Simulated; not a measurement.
# H4K2N2, PBEsol: a self-consistent calculation at fixed positions

Program: an electronic-structure code (development build), plane waves with its own PAW datasets. The cell is strained, with displaced atoms. It was generated, and needn't be a real material.

## Input

Lengths are in Å, energies in eV and positions fractional. Keys for the starting density, mixing and convergence are left out.

```yaml
crystal:
  lattice:
    - [4.605814, 0.006773, -0.018027]
    - [0.005766, 3.953283, -0.017616]
    - [-0.655924, -0.028865, 6.210068]
  atoms:
    - { symbol: H, position: [0.295338, 0.031908, 0.87324] }
    - { symbol: H, position: [0.710784, 0.54384, 0.108179] }
    - { symbol: H, position: [0.709802, 0.959341, 0.123204] }
    - { symbol: H, position: [0.285922, 0.473756, 0.884024] }
    - { symbol: K, position: [0.241042, 0.251215, 0.29072] }
    - { symbol: K, position: [0.775964, 0.763949, 0.708043] }
    - { symbol: "N", position: [0.2941, 0.253666, 0.769904] }
    - { symbol: "N", position: [0.716058, 0.742366, 0.221435] }
kpoints:
  mp_grid: { grid: [4, 5, 3], shift: [0.0, 0.0, 0.0] }
magnetization:
  spin_polarized: false
scf:
  occupations: { method: fermi_dirac }
  lower_state_search: "off"
hamiltonian:
  pseudopotentials: { kind: paw }
  xc: pbesol
basis:
  ecutwfc: 420
```

## Result

- Free energy: -3854.2964 eV per cell, -481.7870 eV per atom (its zero depends on the PAW datasets)
- Energy extrapolated to zero smearing: -3854.2963 eV per cell
- Valence electrons: 32
- k-points at the start of the run: 31
- Spin: not polarised

Electrons near each atom are the smooth valence density's integral over a sphere (radii in Å: H 0.66, K 1.40, N 1.02). The spheres may overlap, only waves up to 11 Å⁻¹ are summed, and the values aren't ionic charges.

| Atom | Electrons |
|---|---|
| H 1 | 0.85 |
| H 2 | 0.92 |
| H 3 | 0.90 |
| H 4 | 0.81 |
| K 5 | 7.83 |
| K 6 | 7.83 |
| N 7 | 4.98 |
| N 8 | 5.08 |

Long-wave Fourier components of the smooth valence density, as its integral over the cell times exp(-iG·r), in electrons:

| h k l | d, Å | Re | Im |
|---|---|---|---|
| 0 0 1 | 6.207 | 0.02 | 0.05 |
| 1 0 0 | 4.578 | -1.43 | 0.01 |
| 0 1 0 | 3.953 | 0.18 | 0.10 |
| 1 0 -1 | 3.893 | 0.87 | -0.12 |
| 1 0 1 | 3.507 | -2.96 | 0.55 |
| 0 1 -1 | 3.348 | 2.28 | -0.33 |
| 0 1 1 | 3.321 | -2.69 | 0.84 |
| 0 0 2 | 3.104 | -15.9 | -0.45 |
| 1 1 0 | 2.995 | -17.3 | 1.13 |
| 1 -1 0 | 2.989 | 17.5 | -0.33 |
| 1 1 -1 | 2.784 | 4.29 | -0.50 |
| 1 -1 -1 | 2.764 | -3.25 | 0.16 |
| 1 0 -2 | 2.710 | -7.68 | 0.42 |
| 1 -1 1 | 2.628 | 0.90 | -0.10 |

This state isn't known to be the ground state.
